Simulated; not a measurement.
# Bi2Sn4, HSE06: a self-consistent calculation at fixed positions

Program: an electronic-structure code (development build), plane waves with its own PAW datasets. The cell is a known structure type with other elements put in, at an estimated volume. It was generated, and needn't be a real material.

## Input

Lengths are in Å, energies in eV and positions fractional. Keys for the starting density, mixing and convergence are left out.

```yaml
crystal:
  lattice:
    - [0.0, 4.188959, 4.188959]
    - [4.188959, 0.0, 4.188959]
    - [4.188959, 4.188959, 0.0]
  atoms:
    - { symbol: Bi, position: [0.0, 0.0, 0.0] }
    - { symbol: Bi, position: [0.25, 0.25, 0.25] }
    - { symbol: Sn, position: [0.625, 0.625, 0.625] }
    - { symbol: Sn, position: [0.125, 0.625, 0.625] }
    - { symbol: Sn, position: [0.625, 0.625, 0.125] }
    - { symbol: Sn, position: [0.625, 0.125, 0.625] }
kpoints:
  mp_grid: { grid: [2, 2, 2], shift: [0, 0, 0] }
magnetization:
  spin_polarized: false
scf:
  occupations: { method: fermi_dirac }
hamiltonian:
  pseudopotentials: { kind: paw }
  xc: hse06
basis:
  ecutwfc: 420
```

## Result

The hybrid ran on the mesh above. Its free energy and density were then corrected to a 4×4×4 mesh, by adding the change that a PBE run showed between the two meshes.

- Free energy: -48911.1233 eV per cell, -8151.8539 eV per atom (its zero depends on the PAW datasets)
- Valence electrons: 86
- k-points at the start of the run: 3
- Spin: not polarised

Electrons near each atom are the smooth valence density's integral over a sphere (radii in Å: Bi 1.40, Sn 1.40). The spheres may overlap, only waves up to 11 Å⁻¹ are summed, and the values aren't ionic charges.

| Atom | Electrons |
|---|---|
| Bi 1 | 12.74 |
| Bi 2 | 12.74 |
| Sn 3 | 12.32 |
| Sn 4 | 12.32 |
| Sn 5 | 12.32 |
| Sn 6 | 12.32 |

Long-wave Fourier components of the smooth valence density, as its integral over the cell times exp(-iG·r), in electrons:

| h k l | d, Å | Re | Im |
|---|---|---|---|
| 0 0 1 | 4.837 | -4.21 | 4.21 |
| 0 1 0 | 4.837 | -4.21 | 4.21 |
| 1 0 0 | 4.837 | -4.21 | 4.21 |
| 1 1 1 | 4.837 | -4.21 | -4.21 |
| 0 1 -1 | 2.962 | 15.5 | 0.00 |
| 1 0 -1 | 2.962 | 15.5 | 0.00 |
| 1 1 2 | 2.962 | 15.5 | 0.00 |
| 1 2 1 | 2.962 | 15.5 | 0.00 |
| 1 -1 0 | 2.962 | 15.5 | 0.00 |
| 2 1 1 | 2.962 | 15.5 | 0.00 |
| 0 1 2 | 2.526 | 16.1 | 16.1 |
| 0 2 1 | 2.526 | 16.1 | 16.1 |
| 1 0 2 | 2.526 | 16.1 | 16.1 |
| 1 1 -1 | 2.526 | 16.1 | -16.1 |

This state isn't known to be the ground state.
